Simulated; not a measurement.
# O4Zr2, r2SCAN: a self-consistent calculation at fixed positions

Program: an electronic-structure code (development build), plane waves with its own PAW datasets. The cell is strained, with displaced atoms. It was generated, and needn't be a real material.

## Input

Lengths are in Å, energies in eV and positions fractional. Keys for the starting density, mixing and convergence are left out.

```yaml
crystal:
  lattice:
    - [3.60879415, -0.04739908, 0.01458057]
    - [-0.04739908, 3.42480368, -0.00097288]
    - [0.0210361, -0.00140362, 5.1136398]
  atoms:
    - { symbol: O, position: [0.00689479, 0.51982139, 0.0676898] }
    - { symbol: O, position: [0.99891613, 0.49309163, 0.5234273] }
    - { symbol: O, position: [0.5096719, 0.98859092, 0.45928397] }
    - { symbol: O, position: [0.48202711, 0.002603, 0.91896955] }
    - { symbol: Zr, position: [0.00614006, 0.03528086, 0.98865423] }
    - { symbol: Zr, position: [0.49605804, 0.48394436, 0.51003351] }
kpoints:
  mp_grid: { grid: [5, 5, 4], shift: [0.0, 0.5, 0.0] }
magnetization:
  spin_polarized: false
scf:
  occupations: { method: fermi_dirac }
  lower_state_search: "off"
hamiltonian:
  pseudopotentials: { kind: paw }
  xc: r2scan
basis:
  ecutwfc: 500
```

## Result

- Free energy: -10663.9796 eV per cell, -1777.3299 eV per atom (its zero depends on the PAW datasets)
- Energy extrapolated to zero smearing: -10663.9796 eV per cell
- Valence electrons: 48
- k-points at the start of the run: 51
- Spin: not polarised

Electrons near each atom are the smooth valence density's integral over a sphere (radii in Å: O 0.95, Zr 1.40). The spheres may overlap, only waves up to 11 Å⁻¹ are summed, and the values aren't ionic charges.

| Atom | Electrons |
|---|---|
| O 1 | 6.16 |
| O 2 | 6.08 |
| O 3 | 6.21 |
| O 4 | 6.03 |
| Zr 5 | 12.20 |
| Zr 6 | 12.51 |

Long-wave Fourier components of the smooth valence density, as its integral over the cell times exp(-iG·r), in electrons:

| h k l | d, Å | Re | Im |
|---|---|---|---|
| 0 0 1 | 5.114 | -1.04 | 1.05 |
| 1 0 0 | 3.608 | 0.04 | -0.90 |
| 0 1 0 | 3.424 | -0.11 | -1.50 |
| 1 0 1 | 2.959 | 12.1 | -3.19 |
| 1 0 -1 | 2.937 | 11.4 | 1.18 |
| 0 1 -1 | 2.845 | 10.5 | -2.55 |
| 0 1 1 | 2.845 | 11.5 | 1.86 |
| 0 0 2 | 2.557 | 22.5 | 1.30 |
| 1 -1 0 | 2.518 | -6.75 | 0.34 |
| 1 1 0 | 2.451 | -6.79 | -0.56 |
| 1 -1 1 | 2.264 | 0.76 | 0.46 |
| 1 -1 -1 | 2.253 | 0.38 | -0.92 |
| 1 1 1 | 2.215 | 1.03 | -0.39 |
| 1 1 -1 | 2.205 | 0.11 | -1.68 |

This state isn't known to be the ground state.
